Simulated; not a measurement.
# PtIn2, PBE: a self-consistent calculation at fixed positions

Program: an electronic-structure code (development build), plane waves with its own PAW datasets. The cell matches entry 9009034 of the Crystallography Open Database, at 1.012 times its volume per atom.

## Input

Lengths are in Å, energies in eV and positions fractional. Keys for the starting density, mixing and convergence are left out.

```yaml
crystal:
  lattice:
    - [0.0, 3.188687, 3.188687]
    - [3.188687, 0.0, 3.188687]
    - [3.188687, 3.188687, 0.0]
  atoms:
    - { symbol: Pt, position: [0.0, 0.0, 0.0] }
    - { symbol: In, position: [0.25, 0.25, 0.25] }
    - { symbol: In, position: [0.75, 0.75, 0.75] }
kpoints:
  mp_grid: { grid: [5, 5, 5], shift: [0.0, 0.0, 0.0] }
magnetization:
  spin_polarized: false
scf:
  occupations: { method: fermi_dirac }
  lower_state_search: "off"
hamiltonian:
  pseudopotentials: { kind: paw }
  xc: pbe
basis:
  ecutwfc: 420
```

## Result

- Free energy: -23720.1015 eV per cell, -7906.7005 eV per atom (its zero depends on the PAW datasets)
- Energy extrapolated to zero smearing: -23720.0785 eV per cell
- Valence electrons: 44
- k-points at the start of the run: 10
- Spin: not polarised

Electrons near each atom are the smooth valence density's integral over a sphere (radii in Å: Pt 1.40, In 1.40). The spheres may overlap, only waves up to 11 Å⁻¹ are summed, and the values aren't ionic charges.

| Atom | Electrons |
|---|---|
| Pt 1 | 17.13 |
| In 2 | 11.55 |
| In 3 | 11.55 |

Long-wave Fourier components of the smooth valence density, as its integral over the cell times exp(-iG·r), in electrons:

| h k l | d, Å | Re | Im |
|---|---|---|---|
| 0 0 1 | 3.682 | 12.8 | 0.00 |
| 0 1 0 | 3.682 | 12.8 | 0.00 |
| 1 0 0 | 3.682 | 12.8 | 0.00 |
| 1 1 1 | 3.682 | 12.8 | 0.00 |
| 0 1 1 | 3.189 | -4.37 | 0.00 |
| 1 0 1 | 3.189 | -4.37 | 0.00 |
| 1 1 0 | 3.189 | -4.37 | 0.00 |
| 0 1 -1 | 2.255 | 18.8 | 0.00 |
| 1 0 -1 | 2.255 | 18.8 | 0.00 |
| 1 1 2 | 2.255 | 18.8 | 0.00 |
| 1 -1 0 | 2.255 | 18.8 | 0.00 |
| 1 2 1 | 2.255 | 18.8 | 0.00 |
| 2 1 1 | 2.255 | 18.8 | 0.00 |
| 1 1 -1 | 1.923 | 5.86 | 0.00 |

This state isn't known to be the ground state.
